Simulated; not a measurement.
# MnBa2TeO6, a composed functional: a self-consistent calculation at fixed positions

Program: an electronic-structure code (development build), plane waves with its own PAW datasets. The cell matches entry 2002143 of the Crystallography Open Database, at 0.991 times its volume per atom.

## Input

Lengths are in Å, energies in eV and positions fractional. Keys for the starting density, mixing and convergence are left out.

```yaml
crystal:
  lattice:
    - [2.899962, 1.674291, 4.734063]
    - [-2.899962, 1.674291, 4.734063]
    - [0.0, -3.348591, 4.734063]
  atoms:
    - { symbol: Mn, position: [0.0, 0.0, 0.0] }
    - { symbol: Ba, position: [0.25004, 0.25004, 0.25004] }
    - { symbol: Ba, position: [0.74996, 0.74996, 0.74996] }
    - { symbol: Te, position: [0.5, 0.5, 0.5] }
    - { symbol: O, position: [0.7347, 0.7347, 0.2654] }
    - { symbol: O, position: [0.2654, 0.7347, 0.7347] }
    - { symbol: O, position: [0.7347, 0.2654, 0.7347] }
    - { symbol: O, position: [0.7346, 0.2653, 0.2653] }
    - { symbol: O, position: [0.2653, 0.2653, 0.7346] }
    - { symbol: O, position: [0.2653, 0.7346, 0.2653] }
kpoints:
  mp_grid: { grid: [4, 4, 4], shift: [0.0, 0.0, 0.0] }
magnetization:
  spin_polarized: false
scf:
  occupations: { method: methfessel_paxton, width: 0.0826 }
  lower_state_search: "off"
hamiltonian:
  pseudopotentials: { kind: paw }
  xc: { exchange: pbe, correlation: lda }
basis:
  ecutwfc: 420
```

## Result

- Free energy: -26445.3815 eV per cell, -2644.5381 eV per atom (its zero depends on the PAW datasets)
- Energy extrapolated to zero smearing: -26445.3801 eV per cell
- Valence electrons: 87
- k-points at the start of the run: 13
- Spin: not polarised

Electrons near each atom are the smooth valence density's integral over a sphere (radii in Å: Mn 1.40, Ba 1.40, Te 1.40, O 0.95). The spheres may overlap, only waves up to 11 Å⁻¹ are summed, and the values aren't ionic charges.

| Atom | Electrons |
|---|---|
| Mn 1 | 14.26 |
| Ba 2 | 7.42 |
| Ba 3 | 7.42 |
| Te 4 | 15.36 |
| O 5 | 5.78 |
| O 6 | 5.78 |
| O 7 | 5.78 |
| O 8 | 5.78 |
| O 9 | 5.78 |
| O 10 | 5.78 |

Long-wave Fourier components of the smooth valence density, as its integral over the cell times exp(-iG·r), in electrons:

| h k l | d, Å | Re | Im |
|---|---|---|---|
| 1 0 0 | 4.735 | -2.72 | 0.00 |
| 0 0 1 | 4.735 | -2.72 | 0.00 |
| 0 1 0 | 4.735 | -2.72 | 0.00 |
| 1 1 1 | 4.734 | -2.68 | 0.00 |
| 1 0 1 | 4.101 | 23.2 | 0.00 |
| 0 1 1 | 4.101 | 23.2 | 0.00 |
| 1 1 0 | 4.101 | 23.2 | 0.00 |
| 0 1 -1 | 2.900 | 16.9 | 0.00 |
| 1 -1 0 | 2.900 | 16.9 | 0.00 |
| 1 0 -1 | 2.900 | 16.9 | 0.00 |
| 1 1 2 | 2.899 | 16.9 | 0.00 |
| 2 1 1 | 2.899 | 16.9 | 0.00 |
| 1 2 1 | 2.899 | 16.9 | 0.00 |
| 1 1 -1 | 2.473 | 2.18 | 0.00 |

This state isn't known to be the ground state.
